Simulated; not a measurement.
# Cs2Y2Cd2Se5, r2SCAN: a self-consistent calculation at fixed positions

Program: an electronic-structure code (development build), plane waves with its own PAW datasets. The cell is a crystal's, with a point defect. It was generated, and needn't be a real material.

## Input

Lengths are in Å, energies in eV and positions fractional. Keys for the starting density, mixing and convergence are left out.

```yaml
crystal:
  lattice:
    - [4.210667, 0.023797, 0.065397]
    - [2.060927, -7.861862, 0.083771]
    - [-0.170705, 0.07144, -11.102512]
  atoms:
    - { symbol: Cs, position: [0.705369, 0.509255, 0.741689] }
    - { symbol: Cs, position: [0.261058, 0.459159, 0.239889] }
    - { symbol: "Y", position: [0.004912, 0.988983, 0.987099] }
    - { symbol: "Y", position: [0.114799, 0.003947, 0.52108] }
    - { symbol: Cd, position: [0.43998, 0.0917, 0.738647] }
    - { symbol: Cd, position: [0.538775, 0.906532, 0.247222] }
    - { symbol: Se, position: [0.310342, 0.276736, 0.965568] }
    - { symbol: Se, position: [0.61267, 0.78345, 0.034923] }
    - { symbol: Se, position: [0.392313, 0.235679, 0.545128] }
    - { symbol: Se, position: [0.097002, 0.878432, 0.739338] }
    - { symbol: Se, position: [0.920336, 0.133111, 0.238165] }
kpoints:
  mp_grid: { grid: [5, 3, 2], shift: [0.0, 0.0, 0.5] }
magnetization:
  spin_polarized: false
scf:
  occupations: { method: fermi_dirac }
  lower_state_search: "off"
hamiltonian:
  pseudopotentials: { kind: paw }
  xc: r2scan
basis:
  ecutwfc: 500
```

## Result

- Free energy: -63031.5775 eV per cell, -5730.1434 eV per atom (its zero depends on the PAW datasets)
- Energy extrapolated to zero smearing: -63031.5678 eV per cell
- Valence electrons: 160
- k-points at the start of the run: 15
- Spin: not polarised

Electrons near each atom are the smooth valence density's integral over a sphere (radii in Å: Cs 1.40, Y 1.40, Cd 1.40, Se 1.40). The spheres may overlap, only waves up to 11 Å⁻¹ are summed, and the values aren't ionic charges.

| Atom | Electrons |
|---|---|
| Cs 1 | 6.69 |
| Cs 2 | 6.70 |
| Y 3 | 8.79 |
| Y 4 | 8.92 |
| Cd 5 | 18.88 |
| Cd 6 | 18.74 |
| Se 7 | 14.98 |
| Se 8 | 15.21 |
| Se 9 | 15.27 |
| Se 10 | 15.24 |
| Se 11 | 15.08 |

Long-wave Fourier components of the smooth valence density, as its integral over the cell times exp(-iG·r), in electrons:

| h k l | d, Å | Re | Im |
|---|---|---|---|
| 0 0 1 | 11.098 | 14.7 | 6.25 |
| 0 1 0 | 7.873 | 58.6 | -16.8 |
| 0 1 -1 | 6.462 | -8.73 | 12.3 |
| 0 1 1 | 6.382 | 5.52 | 15.4 |
| 0 0 2 | 5.549 | -21.1 | -16.9 |
| 0 1 -2 | 4.564 | -21.8 | -2.21 |
| 0 1 2 | 4.508 | -17.1 | -16.9 |
| 1 0 0 | 4.078 | -22.5 | -19.7 |
| 1 1 0 | 4.054 | -23.7 | -0.91 |
| 0 2 0 | 3.936 | -2.71 | 9.62 |
| 1 0 -1 | 3.861 | -22.9 | 10.5 |
| 1 1 -1 | 3.850 | 1.44 | -5.67 |
| 1 0 1 | 3.795 | 19.2 | 7.66 |
| 1 1 1 | 3.768 | -19.8 | -4.83 |

This state isn't known to be the ground state.
